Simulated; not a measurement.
# B3SbO6, PBE: a self-consistent calculation at fixed positions

Program: an electronic-structure code (development build), plane waves with its own PAW datasets. The cell is a known structure type with other elements put in, at an estimated volume. It was generated, and needn't be a real material.

## Input

Lengths are in Å, energies in eV and positions fractional. Keys for the starting density, mixing and convergence are left out.

```yaml
crystal:
  lattice:
    - [3.523728, 2.472453, 0.0]
    - [3.523728, -2.472453, 0.0]
    - [1.735441, 0.0, -6.207277]
  atoms:
    - { symbol: B, position: [0.709, 0.291, 0.5] }
    - { symbol: B, position: [0.308, 0.196, 0.306] }
    - { symbol: B, position: [0.804, 0.692, 0.694] }
    - { symbol: Sb, position: [0.0, 0.0, 0.0] }
    - { symbol: O, position: [0.395, 0.313, 0.451] }
    - { symbol: O, position: [0.687, 0.605, 0.549] }
    - { symbol: O, position: [0.498, 0.086, 0.124] }
    - { symbol: O, position: [0.914, 0.502, 0.876] }
    - { symbol: O, position: [0.793, 0.023, 0.684] }
    - { symbol: O, position: [0.977, 0.207, 0.316] }
kpoints:
  mp_grid: { grid: [5, 5, 3], shift: [0.0, 0.0, 0.0] }
magnetization:
  spin_polarized: false
scf:
  occupations: { method: cold, width: 0.0125 }
  lower_state_search: "off"
hamiltonian:
  pseudopotentials: { kind: paw }
  xc: pbe
basis:
  ecutwfc: 420
```

## Result

- Free energy: -10363.0795 eV per cell, -1036.3079 eV per atom (its zero depends on the PAW datasets)
- Energy extrapolated to zero smearing: -10363.0795 eV per cell
- Valence electrons: 60
- k-points at the start of the run: 24
- Spin: not polarised

Electrons near each atom are the smooth valence density's integral over a sphere (radii in Å: B 1.15, Sb 1.40, O 0.95). The spheres may overlap, only waves up to 11 Å⁻¹ are summed, and the values aren't ionic charges.

| Atom | Electrons |
|---|---|
| B 1 | 5.34 |
| B 2 | 5.56 |
| B 3 | 5.56 |
| Sb 4 | 12.94 |
| O 5 | 6.07 |
| O 6 | 6.07 |
| O 7 | 5.90 |
| O 8 | 5.90 |
| O 9 | 6.00 |
| O 10 | 6.00 |

Long-wave Fourier components of the smooth valence density, as the integral over the cell of the density times exp(-iG·r), in electrons:

| h k l | d, Å | Re | Im |
|---|---|---|---|
| 0 0 1 | 6.207 | 1.48 | 0.00 |
| 0 1 0 | 3.997 | 9.69 | -11.4 |
| 1 0 0 | 3.997 | 9.69 | 11.4 |
| 0 1 1 | 3.633 | 2.41 | -1.42 |
| 1 0 1 | 3.633 | 2.41 | 1.42 |
| 1 1 0 | 3.394 | 1.15 | 0.00 |
| 1 1 1 | 3.386 | 2.32 | 0.00 |
| 0 1 -1 | 3.141 | 21.3 | 7.44 |
| 1 0 -1 | 3.141 | 21.3 | -7.44 |
| 0 0 2 | 3.104 | 9.83 | 0.00 |
| 1 1 -1 | 2.688 | 4.93 | 0.00 |
| 1 1 2 | 2.677 | 11.3 | 0.00 |
| 0 1 2 | 2.664 | 5.38 | -7.28 |
| 1 0 2 | 2.664 | 5.38 | 7.28 |

This state isn't known to be the ground state.
